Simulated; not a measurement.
# NiH4K2, RPBE: a self-consistent calculation at fixed positions

Program: an electronic-structure code (development build), plane waves with its own PAW datasets. The cell is a known structure type with other elements put in, then strained and with its atoms displaced. It was generated, and needn't be a real material.

## Input

Lengths are in Å, energies in eV and positions fractional. Keys for the starting density, mixing and convergence are left out.

```yaml
crystal:
  lattice:
    - [-0.010348, 3.859612, -0.153977]
    - [3.773855, -0.010348, 0.02733]
    - [1.837149, 2.175931, -6.301038]
  atoms:
    - { symbol: Ni, position: [0.031776, 0.998365, 0.00761] }
    - { symbol: H, position: [0.165193, 0.183103, 0.714642] }
    - { symbol: H, position: [0.869253, 0.830769, 0.300475] }
    - { symbol: K, position: [0.407487, 0.334673, 0.298944] }
    - { symbol: K, position: [0.656201, 0.660523, 0.712713] }
    - { symbol: H, position: [0.992433, 0.500383, 0.003207] }
    - { symbol: H, position: [0.537657, 0.026623, 0.981232] }
kpoints:
  mp_grid: { grid: [5, 5, 3], shift: [0.0, 0.5, 0.0] }
magnetization:
  spin_polarized: false
scf:
  occupations: { method: fermi_dirac }
  lower_state_search: "off"
hamiltonian:
  pseudopotentials: { kind: paw }
  xc: rpbe
basis:
  ecutwfc: 420
```

## Result

- Free energy: -8992.5498 eV per cell, -1284.6500 eV per atom (its zero depends on the PAW datasets)
- Energy extrapolated to zero smearing: -8992.5175 eV per cell
- Valence electrons: 40
- k-points at the start of the run: 38
- Spin: not polarised

Electrons near each atom are the smooth valence density's integral over a sphere (radii in Å: Ni 1.38, H 0.66, K 1.40). The spheres may overlap, only waves up to 11 Å⁻¹ are summed, and the values aren't ionic charges.

| Atom | Electrons |
|---|---|
| Ni 1 | 17.46 |
| H 2 | 0.64 |
| H 3 | 0.65 |
| K 4 | 7.92 |
| K 5 | 7.92 |
| H 6 | 0.64 |
| H 7 | 0.62 |

Long-wave Fourier components of the smooth valence density, as its integral over the cell times exp(-iG·r), in electrons:

| h k l | d, Å | Re | Im |
|---|---|---|---|
| 0 0 1 | 6.222 | 14.2 | -0.54 |
| 1 0 1 | 3.764 | 9.81 | -2.34 |
| 0 1 0 | 3.625 | 9.32 | -0.10 |
| 1 0 0 | 3.598 | 7.28 | -1.15 |
| 0 1 1 | 3.597 | 7.89 | -0.52 |
| 0 0 2 | 3.111 | 4.81 | -0.39 |
| 1 0 2 | 2.942 | 20.8 | -6.23 |
| 0 1 -1 | 2.811 | 20.8 | 1.03 |
| 0 1 2 | 2.772 | 20.0 | -1.36 |
| 1 0 -1 | 2.716 | 19.3 | -2.90 |
| 1 -1 0 | 2.701 | 21.3 | -4.66 |
| 1 1 1 | 2.689 | 21.4 | -5.11 |
| 1 -1 1 | 2.540 | 6.04 | -2.08 |
| 1 1 2 | 2.510 | 7.94 | -2.66 |

This state isn't known to be the ground state.
